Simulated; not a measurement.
# Co8Mg4, r2SCAN: a self-consistent calculation at fixed positions

Program: an electronic-structure code (development build), plane waves with its own PAW datasets. The cell is a known structure type with other elements put in, at an estimated volume. It was generated, and needn't be a real material.

## Input

Lengths are in Å, energies in eV and positions fractional. Keys for the starting density, mixing and convergence are left out.

```yaml
crystal:
  lattice:
    - [4.984409, 0.0, 0.0]
    - [-2.492205, 4.316629, 0.0]
    - [0.0, 0.0, 8.189839]
  atoms:
    - { symbol: Co, position: [0.833, 0.666, 0.25] }
    - { symbol: Co, position: [0.167, 0.833, 0.75] }
    - { symbol: Co, position: [0.334, 0.167, 0.25] }
    - { symbol: Co, position: [0.167, 0.334, 0.75] }
    - { symbol: Co, position: [0.833, 0.167, 0.25] }
    - { symbol: Co, position: [0.666, 0.833, 0.75] }
    - { symbol: Mg, position: [0.3333, 0.6667, 0.056] }
    - { symbol: Mg, position: [0.6666, 0.3333, 0.556] }
    - { symbol: Mg, position: [0.3333, 0.6667, 0.444] }
    - { symbol: Mg, position: [0.6667, 0.3334, 0.944] }
    - { symbol: Co, position: [0.0, 0.0, 0.0] }
    - { symbol: Co, position: [0.0, 0.0, 0.5] }
kpoints:
  mp_grid: { grid: [4, 4, 3], shift: [0.0, 0.0, 0.0] }
magnetization:
  spin_polarized: false
scf:
  occupations: { method: methfessel_paxton, width: 0.1011 }
  lower_state_search: "off"
hamiltonian:
  pseudopotentials: { kind: paw }
  xc: r2scan
basis:
  ecutwfc: 500
```

## Result

- Free energy: -48752.8467 eV per cell, -4062.7372 eV per atom (its zero depends on the PAW datasets)
- Energy extrapolated to zero smearing: -48752.8495 eV per cell
- Valence electrons: 176
- k-points at the start of the run: 17
- Spin: not polarised

Electrons near each atom are the smooth valence density's integral over a sphere (radii in Å: Co 1.39, Mg 1.40). The spheres may overlap, only waves up to 11 Å⁻¹ are summed, and the values aren't ionic charges.

| Atom | Electrons |
|---|---|
| Co 1 | 16.68 |
| Co 2 | 16.68 |
| Co 3 | 16.68 |
| Co 4 | 16.68 |
| Co 5 | 16.68 |
| Co 6 | 16.68 |
| Mg 7 | 8.88 |
| Mg 8 | 8.88 |
| Mg 9 | 8.88 |
| Mg 10 | 8.88 |
| Co 11 | 16.66 |
| Co 12 | 16.66 |

Long-wave Fourier components of the smooth valence density, as its integral over the cell times exp(-iG·r), in electrons:

| h k l | d, Å | Re | Im |
|---|---|---|---|
| 1 0 0 | 4.317 | 27.1 | 0.00 |
| 0 1 0 | 4.317 | 27.1 | 0.00 |
| 1 -1 0 | 4.317 | 27.1 | -0.01 |
| 0 0 2 | 4.095 | -32.8 | 0.00 |
| 1 0 1 | 3.819 | 15.0 | 0.00 |
| 1 0 -1 | 3.819 | -15.0 | 0.00 |
| 0 1 1 | 3.819 | -15.0 | 0.00 |
| 0 1 -1 | 3.819 | 15.0 | 0.00 |
| 1 -1 1 | 3.819 | -15.0 | 0.00 |
| 1 -1 -1 | 3.819 | 15.0 | 0.00 |
| 1 0 2 | 2.971 | 1.98 | 0.00 |
| 1 0 -2 | 2.971 | 1.99 | 0.00 |
| 0 1 2 | 2.971 | 1.98 | 0.00 |
| 0 1 -2 | 2.971 | 1.99 | 0.00 |

This state isn't known to be the ground state.
